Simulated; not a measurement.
# SmAl3, r2SCAN +U: a self-consistent calculation at fixed positions

Program: an electronic-structure code (development build), plane waves with its own PAW datasets. The cell is a known structure type with other elements put in, then strained and with its atoms displaced. It was generated, and needn't be a real material.

## Input

Lengths are in Å, energies in eV and positions fractional. Keys for the starting density, mixing and convergence are left out.

```yaml
crystal:
  lattice:
    - [4.005558, -0.00053, 0.002417]
    - [-0.00053, 4.007194, 0.001809]
    - [0.002417, 0.001809, 3.99521]
  atoms:
    - { symbol: Sm, position: [0.013529, 0.978409, 0.008186], spin: 5.0 }
    - { symbol: Al, position: [0.963253, 0.474909, 0.532792] }
    - { symbol: Al, position: [0.534663, 0.96247, 0.564815] }
    - { symbol: Al, position: [0.534809, 0.486944, 0.94456] }
kpoints:
  mp_grid: { grid: [5, 5, 5], shift: [0.5, 0.5, 0.0] }
magnetization:
  spin_polarized: true
scf:
  occupations: { method: methfessel_paxton, width: 0.0581 }
hamiltonian:
  pseudopotentials: { kind: paw }
  xc: r2scan
  hubbard:
    projectors: all-electron-ortho-atomic
    sites: [{ species: Sm, l: f, u_eff: 3.99 }]
basis:
  ecutwfc: 500
```

## Result

- Free energy: -9877.9581 eV per cell, -2469.4895 eV per atom (its zero depends on the PAW datasets)
- Energy extrapolated to zero smearing: -9877.9581 eV per cell
- Valence electrons: 25
- k-points at the start of the run: 63
- Spin: collinear
- Total spin moment of the cell: about 5.1 μB

Electrons near each atom are the smooth valence density's integral over a sphere (radii in Å: Sm 1.40, Al 1.40). The spheres may overlap, only waves up to 11 Å⁻¹ are summed, and the values aren't ionic charges. The spin moments are the program's own, from other spheres that don't overlap.

| Atom | Electrons | Spin moment, μB |
|---|---|---|
| Sm 1 | 14.18 | 4.99 |
| Al 2 | 2.49 | -0.01 |
| Al 3 | 2.54 | -0.01 |
| Al 4 | 2.54 | -0.01 |

Eigenvalues of the Hubbard occupation matrices (spin up; spin down):

- Sm 1 4f: 0.02 0.03 0.99 0.99 0.99 0.99 1.00; 0.00 0.00 0.00 0.01 0.01 0.01 0.01

Long-wave Fourier components of the smooth valence density, as its integral over the cell times exp(-iG·r), in electrons:

| h k l | d, Å | Re | Im |
|---|---|---|---|
| 0 1 0 | 4.007 | 9.70 | 1.50 |
| 1 0 0 | 4.006 | 9.80 | -0.07 |
| 0 0 1 | 3.995 | 9.82 | 0.67 |
| 1 -1 0 | 2.833 | 7.50 | -1.74 |
| 1 1 0 | 2.833 | 7.68 | 0.18 |
| 0 1 1 | 2.830 | 7.66 | 0.56 |
| 1 0 1 | 2.830 | 7.48 | -1.40 |
| 0 1 -1 | 2.828 | 7.59 | 1.51 |
| 1 0 -1 | 2.827 | 7.76 | -0.14 |
| 1 1 1 | 2.312 | 6.22 | -0.04 |
| 1 -1 1 | 2.311 | 5.96 | -1.69 |
| 1 -1 -1 | 2.311 | 6.10 | -1.03 |
| 1 1 -1 | 2.309 | 6.09 | 0.64 |
| 0 2 0 | 2.004 | 4.32 | 1.19 |

This state isn't known to be the ground state. An open f shell has many self-consistent states, and a run often ends in a higher one.
